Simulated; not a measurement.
# Co2N4C2, PBE: a self-consistent calculation at fixed positions

Program: an electronic-structure code (development build), plane waves with its own PAW datasets. The cell is strained, with displaced atoms. It was generated, and needn't be a real material.

## Input

Lengths are in Å, energies in eV and positions fractional. Keys for the starting density, mixing and convergence are left out.

```yaml
crystal:
  lattice:
    - [1.599367, 2.652232, 0.058362]
    - [-1.755088, 2.742138, 0.074179]
    - [-0.046229, 0.223647, 9.274426]
  atoms:
    - { symbol: Co, position: [0.008371, 0.021698, 0.507782] }
    - { symbol: Co, position: [0.013998, 0.982585, 0.00778] }
    - { symbol: "N", position: [0.634058, 0.714004, 0.382284] }
    - { symbol: "N", position: [0.383099, 0.336, 0.892874] }
    - { symbol: "N", position: [0.670293, 0.648238, 0.106579] }
    - { symbol: "N", position: [0.297868, 0.331897, 0.620269] }
    - { symbol: C, position: [0.68317, 0.633778, 0.257897] }
    - { symbol: C, position: [0.298111, 0.342391, 0.744665] }
kpoints:
  mp_grid: { grid: [6, 6, 2], shift: [0.5, 0.0, 0.0] }
magnetization:
  spin_polarized: false
scf:
  occupations: { method: cold, width: 0.0597 }
hamiltonian:
  pseudopotentials: { kind: paw }
  xc: pbe
basis:
  ecutwfc: 420
```

## Result

- Free energy: -12285.3706 eV per cell, -1535.6713 eV per atom (its zero depends on the PAW datasets)
- Energy extrapolated to zero smearing: -12285.3704 eV per cell
- Valence electrons: 62
- k-points at the start of the run: 36
- Spin: not polarised

Electrons near each atom are the smooth valence density's integral over a sphere (radii in Å: Co 1.39, N 1.02, C 1.06). The spheres may overlap, only waves up to 11 Å⁻¹ are summed, and the values aren't ionic charges.

| Atom | Electrons |
|---|---|
| Co 1 | 16.63 |
| Co 2 | 16.77 |
| N 3 | 5.38 |
| N 4 | 4.97 |
| N 5 | 5.02 |
| N 6 | 5.50 |
| C 7 | 4.90 |
| C 8 | 5.00 |

Long-wave Fourier components of the smooth valence density, as the integral over the cell of the density times exp(-iG·r), in electrons:

| h k l | d, Å | Re | Im |
|---|---|---|---|
| 0 0 1 | 9.266 | 0.19 | 0.07 |
| 0 0 2 | 4.633 | 25.9 | -2.76 |
| 0 0 3 | 3.089 | 1.91 | -0.12 |
| 0 1 0 | 2.918 | 16.0 | -0.37 |
| 0 1 1 | 2.810 | 9.63 | 2.35 |
| 1 0 0 | 2.776 | 15.8 | -1.82 |
| 0 1 -1 | 2.757 | -11.4 | 2.75 |
| 1 1 0 | 2.692 | 15.7 | -2.30 |
| 1 0 1 | 2.673 | 9.18 | 1.00 |
| 1 0 -1 | 2.646 | -10.5 | 0.07 |
| 1 1 1 | 2.619 | -7.96 | 2.62 |
| 1 1 -1 | 2.552 | 10.8 | 3.08 |
| 0 1 2 | 2.506 | 22.6 | -1.33 |
| 0 1 -2 | 2.433 | 24.1 | 1.19 |

This state isn't known to be the ground state. Spin polarisation was switched off, and a magnetic state may lie much lower.
